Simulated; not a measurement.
# Sr2Ni2O4, PBE +U: a self-consistent calculation at fixed positions

Program: an electronic-structure code (development build), plane waves with its own PAW datasets. The cell is strained, with displaced atoms. It was generated, and needn't be a real material.

## Input

Lengths are in Å, energies in eV and positions fractional. Keys for the starting density, mixing and convergence are left out.

```yaml
crystal:
  lattice:
    - [3.574234, -0.038673, -0.02712]
    - [1.875467, -8.238886, 0.004691]
    - [0.029649, 0.008734, -3.623045]
  atoms:
    - { symbol: Sr, position: [0.324906, 0.340455, 0.800538] }
    - { symbol: Sr, position: [0.616756, 0.678791, 0.272936] }
    - { symbol: Ni, position: [0.002313, 0.899, 0.72768] }
    - { symbol: Ni, position: [0.980616, 0.114185, 0.251615] }
    - { symbol: O, position: [0.968225, 0.119877, 0.710619] }
    - { symbol: O, position: [0.018788, 0.875178, 0.260832] }
    - { symbol: O, position: [0.166328, 0.655279, 0.788016] }
    - { symbol: O, position: [0.773057, 0.383909, 0.215242] }
kpoints:
  mp_grid: { grid: [5, 3, 5], shift: [0.0, 0.5, 0.5] }
magnetization:
  spin_polarized: true
scf:
  occupations: { method: methfessel_paxton, width: 0.0285 }
hamiltonian:
  pseudopotentials: { kind: paw }
  xc: pbe
  hubbard:
    projectors: all-electron-ortho-atomic
    sites: [{ species: Ni, l: d, u_eff: 5.5 }]
basis:
  ecutwfc: 420
```

## Result

- Free energy: -21036.1333 eV per cell, -2629.5167 eV per atom (its zero depends on the PAW datasets)
- Energy extrapolated to zero smearing: -21036.1333 eV per cell
- Valence electrons: 80
- k-points at the start of the run: 38
- Spin: collinear
- Total spin moment of the cell: about 0.0 μB

Electrons near each atom are the smooth valence density's integral over a sphere (radii in Å: Sr 1.40, Ni 1.38, O 0.95). The spheres may overlap, only waves up to 11 Å⁻¹ are summed, and the values aren't ionic charges. The spin moments are the program's own, from other spheres that don't overlap.

| Atom | Electrons | Spin moment, μB |
|---|---|---|
| Sr 1 | 8.23 | 0.00 |
| Sr 2 | 8.28 | 0.00 |
| Ni 3 | 18.79 | 0.00 |
| Ni 4 | 18.49 | 0.02 |
| O 5 | 5.87 | -0.01 |
| O 6 | 5.82 | 0.00 |
| O 7 | 5.64 | 0.01 |
| O 8 | 5.64 | -0.01 |

Long-wave Fourier components of the smooth valence density, as its integral over the cell times exp(-iG·r), in electrons:

| h k l | d, Å | Re | Im |
|---|---|---|---|
| 0 1 0 | 8.218 | 18.9 | 0.53 |
| 0 2 0 | 4.109 | -1.13 | 0.64 |
| 0 0 1 | 3.623 | -0.52 | -0.53 |
| 1 1 0 | 3.507 | 32.2 | 0.51 |
| 1 0 0 | 3.476 | 34.8 | 1.35 |
| 0 1 -1 | 3.321 | 4.39 | -3.44 |
| 0 1 1 | 3.309 | -14.0 | -1.22 |
| 1 2 0 | 3.023 | 9.76 | 0.98 |
| 1 -1 0 | 2.964 | 25.8 | 1.64 |
| 0 3 0 | 2.739 | -2.05 | -2.87 |
| 0 2 -1 | 2.724 | 14.5 | -0.46 |
| 0 2 1 | 2.711 | -16.6 | 1.99 |
| 1 1 1 | 2.538 | -25.1 | -0.29 |
| 1 0 1 | 2.529 | 10.7 | 0.83 |

This state isn't known to be the ground state.
